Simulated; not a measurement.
# Ni2Na2F6, r2SCANh: a self-consistent calculation at fixed positions

Program: an electronic-structure code (development build), plane waves with its own PAW datasets. The cell is strained, with displaced atoms. It was generated, and needn't be a real material.

## Input

Lengths are in Å, energies in eV and positions fractional. Keys for the starting density, mixing and convergence are left out.

```yaml
crystal:
  lattice:
    - [3.085706, 0.024519, 0.121534]
    - [1.502169, -4.968128, -0.001042]
    - [-0.296625, -0.090915, -7.520689]
  atoms:
    - { symbol: Ni, position: [0.000918, 0.994514, 0.000569] }
    - { symbol: Ni, position: [0.98742, 0.004127, 0.5042] }
    - { symbol: Na, position: [0.249644, 0.49247, 0.753461] }
    - { symbol: Na, position: [0.755017, 0.504258, 0.2478] }
    - { symbol: F, position: [0.914552, 0.142509, 0.752755] }
    - { symbol: F, position: [0.0795, 0.848376, 0.254256] }
    - { symbol: F, position: [0.636034, 0.745019, 0.951434] }
    - { symbol: F, position: [0.384275, 0.253553, 0.449916] }
    - { symbol: F, position: [0.35941, 0.255634, 0.059121] }
    - { symbol: F, position: [0.642684, 0.737357, 0.558804] }
kpoints:
  mp_grid: { grid: [4, 2, 2], shift: [0, 0, 0] }
magnetization:
  spin_polarized: false
scf:
  occupations: { method: fermi_dirac }
hamiltonian:
  pseudopotentials: { kind: paw }
  xc: r2scanh
basis:
  ecutwfc: 500
```

## Result

The hybrid ran on the mesh above. Its free energy and density were then corrected to a 6×4×3 mesh, by adding the change that an r2SCAN run showed between the two meshes.

- Free energy: -19526.5861 eV per cell, -1952.6586 eV per atom (its zero depends on the PAW datasets)
- Valence electrons: 96
- k-points at the start of the run: 12
- Spin: not polarised

Electrons near each atom are the smooth valence density's integral over a sphere (radii in Å: Ni 1.38, Na 1.40, F 0.96). The spheres may overlap, only waves up to 11 Å⁻¹ are summed, and the values aren't ionic charges.

| Atom | Electrons |
|---|---|
| Ni 1 | 17.58 |
| Ni 2 | 17.52 |
| Na 3 | 8.30 |
| Na 4 | 8.32 |
| F 5 | 6.75 |
| F 6 | 6.74 |
| F 7 | 6.75 |
| F 8 | 6.74 |
| F 9 | 6.74 |
| F 10 | 6.74 |

Long-wave Fourier components of the smooth valence density, as the integral over the cell of the density times exp(-iG·r), in electrons:

| h k l | d, Å | Re | Im |
|---|---|---|---|
| 0 0 1 | 7.502 | 0.24 | 0.30 |
| 0 1 0 | 4.979 | 22.8 | 0.20 |
| 0 1 1 | 4.194 | 2.12 | 1.46 |
| 0 1 -1 | 4.104 | -2.27 | 0.41 |
| 0 0 2 | 3.751 | 21.6 | -1.39 |
| 0 1 2 | 3.030 | 32.9 | -0.24 |
| 0 1 -2 | 2.962 | 32.7 | 0.48 |
| 1 0 0 | 2.953 | 21.7 | 1.70 |
| 1 1 0 | 2.929 | 20.2 | 1.89 |
| 1 0 -1 | 2.828 | -2.02 | -1.79 |
| 1 1 -1 | 2.793 | 3.31 | -1.47 |
| 1 0 1 | 2.674 | 2.82 | -1.32 |
| 1 1 1 | 2.668 | -4.36 | -0.47 |
| 0 0 3 | 2.501 | -0.40 | 0.76 |

This state isn't known to be the ground state. Spin polarisation was switched off, and a magnetic state may lie much lower.
